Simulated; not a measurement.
# Ru4Tm2, revPBE: a self-consistent calculation at fixed positions

Program: an electronic-structure code (development build), plane waves with its own PAW datasets. The cell is a known structure type with other elements put in, at an estimated volume. It was generated, and needn't be a real material.

## Input

Lengths are in Å, energies in eV and positions fractional. Keys for the starting density, mixing and convergence are left out.

```yaml
crystal:
  lattice:
    - [0.0, 3.744663, 3.744663]
    - [3.744663, 0.0, 3.744663]
    - [3.744663, 3.744663, 0.0]
  atoms:
    - { symbol: Ru, position: [0.625, 0.625, 0.625] }
    - { symbol: Ru, position: [0.125, 0.625, 0.625] }
    - { symbol: Ru, position: [0.625, 0.625, 0.125] }
    - { symbol: Ru, position: [0.625, 0.125, 0.625] }
    - { symbol: Tm, position: [0.0, 0.0, 0.0] }
    - { symbol: Tm, position: [0.25, 0.25, 0.25] }
kpoints:
  mp_grid: { grid: [4, 4, 4], shift: [0.0, 0.0, 0.0] }
magnetization:
  spin_polarized: false
scf:
  occupations: { method: fermi_dirac }
  lower_state_search: "off"
hamiltonian:
  pseudopotentials: { kind: paw }
  xc: revpbe
basis:
  ecutwfc: 420
```

## Result

- Free energy: -49376.0212 eV per cell, -8229.3369 eV per atom (its zero depends on the PAW datasets)
- Energy extrapolated to zero smearing: -49375.5888 eV per cell
- Valence electrons: 110
- k-points at the start of the run: 8
- Spin: not polarised

Electrons near each atom are the smooth valence density's integral over a sphere (radii in Å: Ru 1.40, Tm 1.40). The spheres may overlap, only waves up to 11 Å⁻¹ are summed, and the values aren't ionic charges.

| Atom | Electrons |
|---|---|
| Ru 1 | 15.34 |
| Ru 2 | 15.34 |
| Ru 3 | 15.34 |
| Ru 4 | 15.34 |
| Tm 5 | 21.02 |
| Tm 6 | 21.02 |

Long-wave Fourier components of the smooth valence density, as the integral over the cell of the density times exp(-iG·r), in electrons:

| h k l | d, Å | Re | Im |
|---|---|---|---|
| 0 1 0 | 4.324 | 1.18 | -1.18 |
| 1 0 0 | 4.324 | 1.18 | -1.18 |
| 1 1 1 | 4.324 | 1.18 | 1.18 |
| 0 0 1 | 4.324 | 1.18 | -1.18 |
| 0 1 -1 | 2.648 | 29.0 | 0.00 |
| 1 0 -1 | 2.648 | 29.0 | 0.00 |
| 1 -1 0 | 2.648 | 29.0 | 0.00 |
| 1 1 2 | 2.648 | 29.0 | 0.00 |
| 1 2 1 | 2.648 | 29.0 | 0.00 |
| 2 1 1 | 2.648 | 29.0 | 0.00 |
| 0 2 1 | 2.258 | 22.8 | 22.8 |
| 2 0 1 | 2.258 | 22.8 | 22.8 |
| 2 2 1 | 2.258 | 22.8 | -22.8 |
| 1 1 -1 | 2.258 | 22.8 | -22.8 |

This state isn't known to be the ground state. Spin polarisation was switched off, and a magnetic state may lie much lower.
